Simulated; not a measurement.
# BaPHSn, r2SCAN: a self-consistent calculation at fixed positions

Program: an electronic-structure code (development build), plane waves with its own PAW datasets. The cell is a known structure type with other elements put in, at an estimated volume. It was generated, and needn't be a real material.

## Input

Lengths are in Å, energies in eV and positions fractional. Keys for the starting density, mixing and convergence are left out.

```yaml
crystal:
  lattice:
    - [4.621221, 0.0, 0.0]
    - [-2.31061, 4.002095, 0.0]
    - [0.0, 0.0, 5.370307]
  atoms:
    - { symbol: Ba, position: [0.0, 0.0, 0.0] }
    - { symbol: P, position: [0.6667, 0.3333, 0.5509] }
    - { symbol: H, position: [0.6667, 0.3333, 0.8737] }
    - { symbol: Sn, position: [0.3333, 0.6667, 0.4424] }
kpoints:
  mp_grid: { grid: [5, 5, 4], shift: [0.0, 0.0, 0.0] }
magnetization:
  spin_polarized: false
scf:
  occupations: { method: fermi_dirac, width: 0.0492 }
  lower_state_search: "off"
hamiltonian:
  pseudopotentials: { kind: paw }
  xc: r2scan
basis:
  ecutwfc: 500
```

## Result

- Free energy: -12779.2567 eV per cell, -3194.8142 eV per atom (its zero depends on the PAW datasets)
- Energy extrapolated to zero smearing: -12779.2472 eV per cell
- Valence electrons: 30
- k-points at the start of the run: 33
- Spin: not polarised

Electrons near each atom are the smooth valence density's integral over a sphere (radii in Å: Ba 1.40, P 1.39, H 0.66, Sn 1.40). The spheres may overlap, only waves up to 11 Å⁻¹ are summed, and the values aren't ionic charges.

| Atom | Electrons |
|---|---|
| Ba 1 | 7.35 |
| P 2 | 4.39 |
| H 3 | 0.63 |
| Sn 4 | 12.26 |

Long-wave Fourier components of the smooth valence density, as its integral over the cell times exp(-iG·r), in electrons:

| h k l | d, Å | Re | Im |
|---|---|---|---|
| 0 0 1 | 5.370 | -6.86 | -2.31 |
| 1 0 0 | 4.002 | -1.75 | -5.59 |
| 0 1 0 | 4.002 | -1.75 | 5.59 |
| 1 -1 0 | 4.002 | -1.75 | 5.59 |
| 1 0 1 | 3.209 | 4.91 | 6.75 |
| 1 0 -1 | 3.209 | 12.1 | 4.74 |
| 0 1 1 | 3.209 | 12.1 | -4.74 |
| 0 1 -1 | 3.209 | 4.91 | -6.75 |
| 1 -1 1 | 3.209 | 12.1 | -4.74 |
| 1 -1 -1 | 3.209 | 4.92 | -6.75 |
| 0 0 2 | 2.685 | 9.18 | 4.56 |
| 1 1 0 | 2.311 | 9.33 | 0.00 |
| 2 -1 0 | 2.311 | 9.33 | 0.00 |
| 1 -2 0 | 2.311 | 9.33 | 0.00 |

This state isn't known to be the ground state.
